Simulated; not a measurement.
# Ag2S4Al2, PBE: a self-consistent calculation at fixed positions

Program: an electronic-structure code (development build), plane waves with its own PAW datasets. The cell is a known structure type with other elements put in, at an estimated volume. It was generated, and needn't be a real material.

## Input

Lengths are in Å, energies in eV and positions fractional. Keys for the starting density, mixing and convergence are left out.

```yaml
crystal:
  lattice:
    - [0.0, 5.779474, 0.0]
    - [5.779474, 0.0, 0.0]
    - [2.889737, 2.889737, -5.215694]
  atoms:
    - { symbol: Ag, position: [0.0, 0.0, 0.0] }
    - { symbol: Ag, position: [0.75, 0.25, 0.5] }
    - { symbol: S, position: [0.375, 0.395, 0.75] }
    - { symbol: S, position: [0.605, 0.125, 0.25] }
    - { symbol: S, position: [0.875, 0.855, 0.75] }
    - { symbol: S, position: [0.145, 0.625, 0.25] }
    - { symbol: Al, position: [0.5, 0.5, 0.0] }
    - { symbol: Al, position: [0.25, 0.75, 0.5] }
kpoints:
  mp_grid: { grid: [4, 4, 4], shift: [0.0, 0.0, 0.5] }
magnetization:
  spin_polarized: false
scf:
  occupations: { method: fermi_dirac, width: 0.0702 }
  lower_state_search: "off"
hamiltonian:
  pseudopotentials: { kind: paw }
  xc: pbe
basis:
  ecutwfc: 420
```

## Result

- Free energy: -19870.1323 eV per cell, -2483.7665 eV per atom (its zero depends on the PAW datasets)
- Energy extrapolated to zero smearing: -19870.1323 eV per cell
- Valence electrons: 68
- k-points at the start of the run: 11
- Spin: not polarised

Electrons near each atom are the smooth valence density's integral over a sphere (radii in Å: Ag 1.40, S 1.32, Al 1.40). The spheres may overlap, only waves up to 11 Å⁻¹ are summed, and the values aren't ionic charges.

| Atom | Electrons |
|---|---|
| Ag 1 | 18.13 |
| Ag 2 | 18.13 |
| S 3 | 5.45 |
| S 4 | 5.45 |
| S 5 | 5.45 |
| S 6 | 5.45 |
| Al 7 | 2.16 |
| Al 8 | 2.16 |

Long-wave Fourier components of the smooth valence density, as its integral over the cell times exp(-iG·r), in electrons:

| h k l | d, Å | Re | Im |
|---|---|---|---|
| 0 1 0 | 5.055 | 13.9 | -13.9 |
| 0 1 1 | 5.055 | 13.9 | 13.9 |
| 1 0 0 | 5.055 | 13.9 | 13.9 |
| 1 0 1 | 5.055 | 13.9 | -13.9 |
| 1 1 0 | 3.217 | 27.6 | 11.7 |
| 1 1 2 | 3.217 | 27.6 | -11.7 |
| 1 -1 1 | 3.217 | 27.6 | 11.7 |
| 1 -1 -1 | 3.217 | 27.6 | -11.7 |
| 0 1 2 | 2.979 | 12.7 | -12.7 |
| 0 1 -1 | 2.979 | 12.7 | 12.7 |
| 1 0 2 | 2.979 | 12.7 | 12.7 |
| 1 0 -1 | 2.979 | 12.7 | -12.7 |
| 0 2 1 | 2.890 | 15.7 | 0.00 |
| 2 0 1 | 2.890 | 15.7 | 0.00 |

This state isn't known to be the ground state.
